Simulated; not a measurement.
# Pt4Sc2, PBE: a self-consistent calculation at fixed positions

Program: an electronic-structure code (development build), plane waves with its own PAW datasets. The cell is a known structure type with other elements put in, then strained and with its atoms displaced. It was generated, and needn't be a real material.

## Input

Lengths are in Å, energies in eV and positions fractional. Keys for the starting density, mixing and convergence are left out.

```yaml
crystal:
  lattice:
    - [-0.027405, 3.484527, 3.588481]
    - [3.753504, 0.057367, 3.503709]
    - [3.752125, 3.398376, 0.058746]
  atoms:
    - { symbol: Pt, position: [0.552902, 0.539557, 0.478538] }
    - { symbol: Pt, position: [0.997709, 0.521063, 0.520062] }
    - { symbol: Pt, position: [0.511505, 0.493098, 0.964128] }
    - { symbol: Pt, position: [0.482488, 0.998192, 0.529714] }
    - { symbol: Sc, position: [0.170009, 0.059194, 0.156992] }
    - { symbol: Sc, position: [0.849758, 0.915969, 0.852875] }
kpoints:
  mp_grid: { grid: [4, 5, 5], shift: [0.5, 0.0, 0.0] }
magnetization:
  spin_polarized: false
scf:
  occupations: { method: fermi_dirac }
  lower_state_search: "off"
hamiltonian:
  pseudopotentials: { kind: paw }
  xc: pbe
basis:
  ecutwfc: 420
```

## Result

- Free energy: -54363.7920 eV per cell, -9060.6320 eV per atom (its zero depends on the PAW datasets)
- Energy extrapolated to zero smearing: -54363.7235 eV per cell
- Valence electrons: 94
- k-points at the start of the run: 50
- Spin: not polarised

Electrons near each atom are the smooth valence density's integral over a sphere (radii in Å: Pt 1.40, Sc 1.40). The spheres may overlap, only waves up to 11 Å⁻¹ are summed, and the values aren't ionic charges.

| Atom | Electrons |
|---|---|
| Pt 1 | 17.97 |
| Pt 2 | 17.71 |
| Pt 3 | 17.90 |
| Pt 4 | 17.83 |
| Sc 5 | 9.86 |
| Sc 6 | 9.84 |

Long-wave Fourier components of the smooth valence density, as its integral over the cell times exp(-iG·r), in electrons:

| h k l | d, Å | Re | Im |
|---|---|---|---|
| 1 0 0 | 4.186 | -18.0 | 3.61 |
| 1 1 1 | 4.145 | 16.1 | 4.51 |
| 0 1 0 | 4.048 | -12.3 | 5.78 |
| 0 0 1 | 4.045 | -17.7 | 5.08 |
| 0 1 1 | 3.766 | 2.64 | -5.82 |
| 1 1 0 | 3.514 | -0.22 | -7.14 |
| 1 0 1 | 3.410 | -5.43 | -3.26 |
| 1 0 -1 | 2.578 | 9.95 | -0.37 |
| 1 2 1 | 2.561 | -11.6 | -5.88 |
| 1 -1 0 | 2.538 | 9.01 | -5.33 |
| 1 1 2 | 2.518 | -10.7 | 6.94 |
| 2 1 1 | 2.500 | -12.8 | -9.04 |
| 0 1 -1 | 2.398 | 8.39 | -2.41 |
| 1 -1 -1 | 2.253 | 23.3 | 2.36 |

This state isn't known to be the ground state.
